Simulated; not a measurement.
# CrO2H, r2SCAN: a self-consistent calculation at fixed positions

Program: an electronic-structure code (development build), plane waves with its own PAW datasets. The cell is strained, with displaced atoms. It was generated, and needn't be a real material.

## Input

Lengths are in Å, energies in eV and positions fractional. Keys for the starting density, mixing and convergence are left out.

```yaml
crystal:
  lattice:
    - [2.986707, 0.081982, -0.007233]
    - [-1.422355, 2.564684, 0.043111]
    - [-0.05822, -1.668466, 4.538944]
  atoms:
    - { symbol: Cr, position: [0.981887, 0.996868, 0.987448] }
    - { symbol: O, position: [0.614852, 0.202946, 0.794808] }
    - { symbol: O, position: [0.414416, 0.783236, 0.234675] }
    - { symbol: H, position: [0.523474, 0.987439, 0.47179] }
kpoints:
  mp_grid: { grid: [7, 7, 4], shift: [0.0, 0.0, 0.0] }
magnetization:
  spin_polarized: false
scf:
  occupations: { method: methfessel_paxton, width: 0.0128 }
  lower_state_search: "off"
hamiltonian:
  pseudopotentials: { kind: paw }
  xc: r2scan
basis:
  ecutwfc: 500
```

## Result

- Free energy: -4535.6737 eV per cell, -1133.9184 eV per atom (its zero depends on the PAW datasets)
- Energy extrapolated to zero smearing: -4535.6737 eV per cell
- Valence electrons: 27
- k-points at the start of the run: 99
- Spin: not polarised

Electrons near each atom are the smooth valence density's integral over a sphere (radii in Å: Cr 1.40, O 0.95, H 0.66). The spheres may overlap, only waves up to 11 Å⁻¹ are summed, and the values aren't ionic charges.

| Atom | Electrons |
|---|---|
| Cr 1 | 14.14 |
| O 2 | 5.80 |
| O 3 | 5.83 |
| H 4 | 0.81 |

Long-wave Fourier components of the smooth valence density, as the integral over the cell of the density times exp(-iG·r), in electrons:

| h k l | d, Å | Re | Im |
|---|---|---|---|
| 0 0 1 | 4.564 | 12.6 | 0.57 |
| 1 0 0 | 2.608 | 1.43 | 1.64 |
| 0 1 -1 | 2.542 | 0.75 | -1.44 |
| 1 -1 0 | 2.496 | 1.76 | 1.67 |
| 1 0 -1 | 2.464 | 11.7 | 0.17 |
| 0 1 0 | 2.457 | 10.3 | 0.28 |
| 1 -1 1 | 2.357 | 11.5 | 0.52 |
| 0 0 2 | 2.282 | 1.21 | 2.55 |
| 1 0 1 | 2.107 | 2.54 | 2.28 |
| 1 -1 -1 | 2.054 | 2.27 | 0.19 |
| 0 1 -2 | 2.042 | 3.44 | -1.88 |
| 0 1 1 | 1.915 | 11.7 | 0.24 |
| 1 0 -2 | 1.895 | 11.4 | 0.38 |
| 1 -1 2 | 1.840 | 10.4 | -0.17 |

This state isn't known to be the ground state. Spin polarisation was switched off, and a magnetic state may lie much lower.
